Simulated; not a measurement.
# Gd4Rb2Cu2S8, a composed functional: a self-consistent calculation at fixed positions

Program: an electronic-structure code (development build), plane waves with its own PAW datasets. The cell is disordered. It was generated, and needn't be a real material.

## Input

Lengths are in Å, energies in eV and positions fractional. Keys for the starting density, mixing and convergence are left out.

```yaml
crystal:
  lattice:
    - [6.608688, -0.739922, -0.167088]
    - [0.493475, 7.265132, 0.648862]
    - [0.553794, 0.387519, 8.480189]
  atoms:
    - { symbol: Gd, position: [0.077178, 0.740804, 0.734809] }
    - { symbol: Gd, position: [0.800007, 0.007244, 0.965442] }
    - { symbol: Gd, position: [0.202196, 0.402598, 0.418358] }
    - { symbol: Gd, position: [0.641969, 0.193827, 0.328046] }
    - { symbol: Rb, position: [0.304175, 0.036213, 0.001313] }
    - { symbol: Rb, position: [0.452028, 0.54132, 0.030396] }
    - { symbol: Cu, position: [0.907747, 0.116535, 0.613725] }
    - { symbol: Cu, position: [0.011416, 0.327632, 0.108267] }
    - { symbol: S, position: [0.700494, 0.809471, 0.28576] }
    - { symbol: S, position: [0.485361, 0.927205, 0.629251] }
    - { symbol: S, position: [0.524691, 0.651333, 0.515552] }
    - { symbol: S, position: [0.829241, 0.405295, 0.853087] }
    - { symbol: S, position: [0.251503, 0.380408, 0.757839] }
    - { symbol: S, position: [0.036578, 0.871672, 0.356296] }
    - { symbol: S, position: [0.565962, 0.231595, 0.684858] }
    - { symbol: S, position: [0.890935, 0.641393, 0.101191] }
kpoints:
  mp_grid: { grid: [3, 3, 2], shift: [0.0, 0.0, 0.5] }
magnetization:
  spin_polarized: false
scf:
  occupations: { method: gaussian, width: 0.0357 }
  lower_state_search: standard
hamiltonian:
  pseudopotentials: { kind: paw }
  xc: { exchange: r2scan, correlation: pbe }
basis:
  ecutwfc: 500
```

## Result

- Free energy: -64415.9123 eV per cell, -4025.9945 eV per atom (its zero depends on the PAW datasets)
- Energy extrapolated to zero smearing: -64415.9066 eV per cell
- Valence electrons: 176
- k-points at the start of the run: 9
- Spin: not polarised

Electrons near each atom are the smooth valence density's integral over a sphere (radii in Å: Gd 1.40, Rb 1.40, Cu 1.40, S 1.32). The spheres may overlap, only waves up to 11 Å⁻¹ are summed, and the values aren't ionic charges.

| Atom | Electrons |
|---|---|
| Gd 1 | 15.77 |
| Gd 2 | 15.88 |
| Gd 3 | 15.79 |
| Gd 4 | 15.83 |
| Rb 5 | 7.54 |
| Rb 6 | 7.53 |
| Cu 7 | 18.27 |
| Cu 8 | 18.39 |
| S 9 | 5.30 |
| S 10 | 5.27 |
| S 11 | 5.22 |
| S 12 | 5.26 |
| S 13 | 5.27 |
| S 14 | 5.13 |
| S 15 | 5.26 |
| S 16 | 5.31 |

Long-wave Fourier components of the smooth valence density, as its integral over the cell times exp(-iG·r), in electrons:

| h k l | d, Å | Re | Im |
|---|---|---|---|
| 0 0 1 | 8.418 | 0.51 | 2.77 |
| 0 1 0 | 7.231 | 8.79 | -29.2 |
| 1 0 0 | 6.639 | 32.0 | 12.9 |
| 0 1 1 | 5.909 | -17.0 | 16.3 |
| 1 0 1 | 5.321 | 13.7 | 17.2 |
| 0 1 -1 | 5.141 | 14.1 | -9.17 |
| 1 0 -1 | 5.112 | 4.51 | -1.36 |
| 1 -1 0 | 5.020 | -8.72 | 36.5 |
| 1 1 0 | 4.771 | 9.60 | 24.7 |
| 1 -1 -1 | 4.442 | -9.49 | -3.69 |
| 1 1 1 | 4.387 | -17.8 | 6.08 |
| 0 0 2 | 4.209 | 7.79 | -11.0 |
| 1 -1 1 | 4.192 | 7.30 | -3.38 |
| 1 1 -1 | 3.949 | -4.13 | -34.3 |

This state isn't known to be the ground state.
